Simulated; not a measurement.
# Sn6Ta3, r2SCAN with spin-orbit coupling: a self-consistent calculation at fixed positions

Program: an electronic-structure code (development build), plane waves with its own PAW datasets. The cell is a known structure type with other elements put in, then strained and with its atoms displaced. It was generated, and needn't be a real material.

## Input

Lengths are in Å, energies in eV and positions fractional. Keys for the starting density, mixing and convergence are left out.

```yaml
crystal:
  lattice:
    - [2.641188, 4.703636, -0.060937]
    - [-2.768258, 4.777, -0.037517]
    - [-0.031918, -0.077471, 7.330835]
  atoms:
    - { symbol: Sn, position: [0.161046, 0.096521, 0.480881] }
    - { symbol: Sn, position: [0.800297, 0.342155, 0.834258] }
    - { symbol: Sn, position: [0.710569, 0.197931, 0.123413] }
    - { symbol: Sn, position: [0.859323, 0.794373, 0.515287] }
    - { symbol: Sn, position: [0.14889, 0.690011, 0.843664] }
    - { symbol: Sn, position: [0.407701, 0.765799, 0.15996] }
    - { symbol: Ta, position: [0.489162, 0.513075, 0.53353] }
    - { symbol: Ta, position: [0.483995, 0.96355, 0.803649] }
    - { symbol: Ta, position: [0.952658, 0.584647, 0.127297] }
kpoints:
  mp_grid: { grid: [4, 4, 3], shift: [0.5, 0.0, 0.5] }
magnetization:
  noncollinear: true
  spin_orbit: true
scf:
  occupations: { method: fermi_dirac }
hamiltonian:
  pseudopotentials: { kind: paw_fr }
  xc: r2scan
basis:
  ecutwfc: 500
```

## Result

- Free energy: -65926.2919 eV per cell, -7325.1435 eV per atom (its zero depends on the PAW datasets)
- Energy extrapolated to zero smearing: -65926.2315 eV per cell
- Valence electrons: 123
- k-points at the start of the run: 24
- Spin: spinor wavefunctions, with every site's spin moment under 0.01 μB

Electrons near each atom are the smooth valence density's integral over a sphere (radii in Å: Sn 1.40, Ta 1.40). The spheres may overlap, only waves up to 11 Å⁻¹ are summed, and the values aren't ionic charges.

| Atom | Electrons |
|---|---|
| Sn 1 | 12.41 |
| Sn 2 | 12.72 |
| Sn 3 | 12.54 |
| Sn 4 | 12.46 |
| Sn 5 | 12.66 |
| Sn 6 | 12.58 |
| Ta 7 | 11.15 |
| Ta 8 | 11.10 |
| Ta 9 | 11.26 |

Long-wave Fourier components of the smooth valence density, as its integral over the cell times exp(-iG·r), in electrons:

| h k l | d, Å | Re | Im |
|---|---|---|---|
| 0 0 1 | 7.329 | 4.60 | 6.61 |
| 0 1 0 | 4.753 | -1.94 | 13.9 |
| 1 1 0 | 4.738 | 11.2 | -5.96 |
| 1 0 0 | 4.643 | 0.87 | 6.55 |
| 1 1 -1 | 4.018 | 5.55 | 2.54 |
| 0 1 -1 | 3.992 | -7.77 | -1.13 |
| 0 1 1 | 3.983 | -6.14 | -1.60 |
| 1 0 -1 | 3.955 | -3.26 | 6.53 |
| 1 1 1 | 3.941 | 1.92 | 1.95 |
| 1 0 1 | 3.890 | 0.04 | 7.64 |
| 0 0 2 | 3.665 | 7.20 | -7.07 |
| 1 1 -2 | 2.929 | -2.76 | 4.97 |
| 0 1 -2 | 2.906 | -2.65 | -3.89 |
| 1 0 -2 | 2.902 | 0.00 | -7.09 |

This state isn't known to be the ground state.
